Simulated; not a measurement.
# Y4O8Cu4, r2SCAN: a self-consistent calculation at fixed positions

Program: an electronic-structure code (development build), plane waves with its own PAW datasets. The cell is a slab in vacuum. It was generated, and needn't be a real material.

## Input

Lengths are in Å, energies in eV and positions fractional. Keys for the starting density, mixing and convergence are left out.

```yaml
crystal:
  lattice:
    - [3.519006, 0.0, 0.0]
    - [1.664982, 3.058877, 0.0]
    - [0.0, 0.0, 30.512235]
  atoms:
    - { symbol: "Y", position: [0.978358, 0.998297, 0.063332] }
    - { symbol: "Y", position: [0.741385, 0.124868, 0.429342] }
    - { symbol: "Y", position: [0.863233, 0.084641, 0.241908] }
    - { symbol: "Y", position: [0.634176, 0.190926, 0.609017] }
    - { symbol: O, position: [0.276003, 0.392882, 0.095773] }
    - { symbol: O, position: [0.084688, 0.450846, 0.462422] }
    - { symbol: O, position: [0.517844, 0.726105, 0.277182] }
    - { symbol: O, position: [0.292093, 0.842275, 0.64434] }
    - { symbol: O, position: [0.208729, 0.407112, 0.209062] }
    - { symbol: O, position: [0.983596, 0.526934, 0.577016] }
    - { symbol: O, position: [0.64192, 0.677955, 0.031156] }
    - { symbol: O, position: [0.427244, 0.794438, 0.394096] }
    - { symbol: Cu, position: [0.237976, 0.386824, 0.154142] }
    - { symbol: Cu, position: [0.04363, 0.471861, 0.519374] }
    - { symbol: Cu, position: [0.505571, 0.75581, 0.334817] }
    - { symbol: Cu, position: [0.273603, 0.884321, 0.700386] }
kpoints:
  mp_grid: { grid: [6, 6, 1], shift: [0.0, 0.0, 0.0] }
magnetization:
  spin_polarized: false
scf:
  occupations: { method: methfessel_paxton, width: 0.0169 }
  lower_state_search: "off"
hamiltonian:
  pseudopotentials: { kind: paw }
  xc: r2scan
basis:
  ecutwfc: 500
```

## Result

- Free energy: -46529.1554 eV per cell, -2908.0722 eV per atom (its zero depends on the PAW datasets)
- Energy extrapolated to zero smearing: -46529.1554 eV per cell
- Valence electrons: 168
- k-points at the start of the run: 20
- Spin: not polarised

Electrons near each atom are the smooth valence density's integral over a sphere (radii in Å: Y 1.40, O 0.95, Cu 1.40). The spheres may overlap, only waves up to 11 Å⁻¹ are summed, and the values aren't ionic charges.

| Atom | Electrons |
|---|---|
| Y 1 | 9.10 |
| Y 2 | 8.98 |
| Y 3 | 8.99 |
| Y 4 | 8.99 |
| O 5 | 5.80 |
| O 6 | 5.84 |
| O 7 | 5.81 |
| O 8 | 5.83 |
| O 9 | 5.89 |
| O 10 | 5.84 |
| O 11 | 5.65 |
| O 12 | 5.78 |
| Cu 13 | 19.58 |
| Cu 14 | 19.40 |
| Cu 15 | 19.17 |
| Cu 16 | 18.72 |

Long-wave Fourier components of the smooth valence density, as its integral over the cell times exp(-iG·r), in electrons:

| h k l | d, Å | Re | Im |
|---|---|---|---|
| 0 0 1 | 30.512 | -39.3 | -38.3 |
| 0 0 2 | 15.256 | -1.55 | -38.3 |
| 0 0 3 | 10.171 | 7.67 | -10.0 |
| 0 0 4 | 7.628 | -4.53 | 1.43 |
| 0 0 5 | 6.102 | -18.1 | 0.59 |
| 0 0 6 | 5.085 | 14.6 | -17.8 |
| 0 0 7 | 4.359 | 4.13 | -3.59 |
| 0 0 8 | 3.814 | -11.5 | -0.66 |
| 0 0 9 | 3.390 | -11.2 | -11.7 |
| 1 0 0 | 3.091 | -0.47 | -31.7 |
| 1 0 1 | 3.075 | -0.95 | 8.44 |
| 1 0 -1 | 3.075 | -6.05 | -13.3 |
| 0 1 0 | 3.059 | -13.7 | 11.8 |
| 0 0 10 | 3.051 | -3.62 | -22.1 |

This state isn't known to be the ground state.
